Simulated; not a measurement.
# O4Ta4N4, LDA with spin-orbit coupling: a self-consistent calculation at fixed positions

Program: an electronic-structure code (development build), plane waves with its own PAW datasets. The cell is strained, with displaced atoms. It was generated, and needn't be a real material.

## Input

Lengths are in Å, energies in eV and positions fractional. Keys for the starting density, mixing and convergence are left out.

```yaml
crystal:
  lattice:
    - [5.128646, 0.029381, -0.062865]
    - [0.029789, 5.155672, 0.072135]
    - [-0.953675, 0.06813, 5.257234]
  atoms:
    - { symbol: O, position: [0.057678, 0.355729, 0.337448] }
    - { symbol: O, position: [0.954072, 0.821943, 0.18946] }
    - { symbol: O, position: [0.881463, 0.680318, 0.642118] }
    - { symbol: O, position: [0.05179, 0.150514, 0.858601] }
    - { symbol: Ta, position: [0.279098, 0.028893, 0.23204] }
    - { symbol: Ta, position: [0.695586, 0.561403, 0.288663] }
    - { symbol: Ta, position: [0.720235, 0.949845, 0.760795] }
    - { symbol: Ta, position: [0.282563, 0.460853, 0.708973] }
    - { symbol: "N", position: [0.444048, 0.746626, 0.485477] }
    - { symbol: "N", position: [0.557594, 0.22807, 0.025258] }
    - { symbol: "N", position: [0.562843, 0.247981, 0.511919] }
    - { symbol: "N", position: [0.418904, 0.739927, 0.985461] }
kpoints:
  mp_grid: { grid: [4, 4, 4], shift: [0.5, 0.0, 0.0] }
magnetization:
  noncollinear: true
  spin_orbit: true
scf:
  occupations: { method: fermi_dirac, width: 0.1197 }
hamiltonian:
  pseudopotentials: { kind: paw_fr }
  xc: lda
basis:
  ecutwfc: 420
```

## Result

- Free energy: -42544.7353 eV per cell, -3545.3946 eV per atom (its zero depends on the PAW datasets)
- Energy extrapolated to zero smearing: -42544.7338 eV per cell
- Valence electrons: 96
- k-points at the start of the run: 32
- Spin: spinor wavefunctions, with every site's spin moment under 0.01 μB

Electrons near each atom are the smooth valence density's integral over a sphere (radii in Å: O 0.95, Ta 1.40, N 1.02). The spheres may overlap, only waves up to 11 Å⁻¹ are summed, and the values aren't ionic charges.

| Atom | Electrons |
|---|---|
| O 1 | 5.68 |
| O 2 | 5.73 |
| O 3 | 5.87 |
| O 4 | 5.71 |
| Ta 5 | 11.50 |
| Ta 6 | 11.59 |
| Ta 7 | 11.83 |
| Ta 8 | 11.15 |
| N 9 | 5.14 |
| N 10 | 4.81 |
| N 11 | 4.97 |
| N 12 | 4.92 |

Long-wave Fourier components of the smooth valence density, as its integral over the cell times exp(-iG·r), in electrons:

| h k l | d, Å | Re | Im |
|---|---|---|---|
| 0 0 1 | 5.244 | -3.90 | -1.68 |
| 0 1 0 | 5.154 | 0.59 | 3.66 |
| 1 0 0 | 5.035 | -5.68 | 0.81 |
| 1 0 -1 | 4.037 | 3.43 | -2.05 |
| 0 1 1 | 3.728 | 12.1 | -1.21 |
| 1 1 0 | 3.631 | -7.65 | -0.47 |
| 0 1 -1 | 3.625 | 9.84 | -2.48 |
| 1 -1 0 | 3.572 | 10.2 | 0.58 |
| 1 0 1 | 3.328 | -1.11 | -3.05 |
| 1 -1 -1 | 3.191 | 23.7 | -1.58 |
| 1 1 -1 | 3.165 | 26.5 | -0.47 |
| 1 1 1 | 2.833 | -13.0 | -1.12 |
| 1 -1 1 | 2.760 | -18.3 | 1.92 |
| 0 0 2 | 2.622 | -14.9 | -0.08 |

This state isn't known to be the ground state.
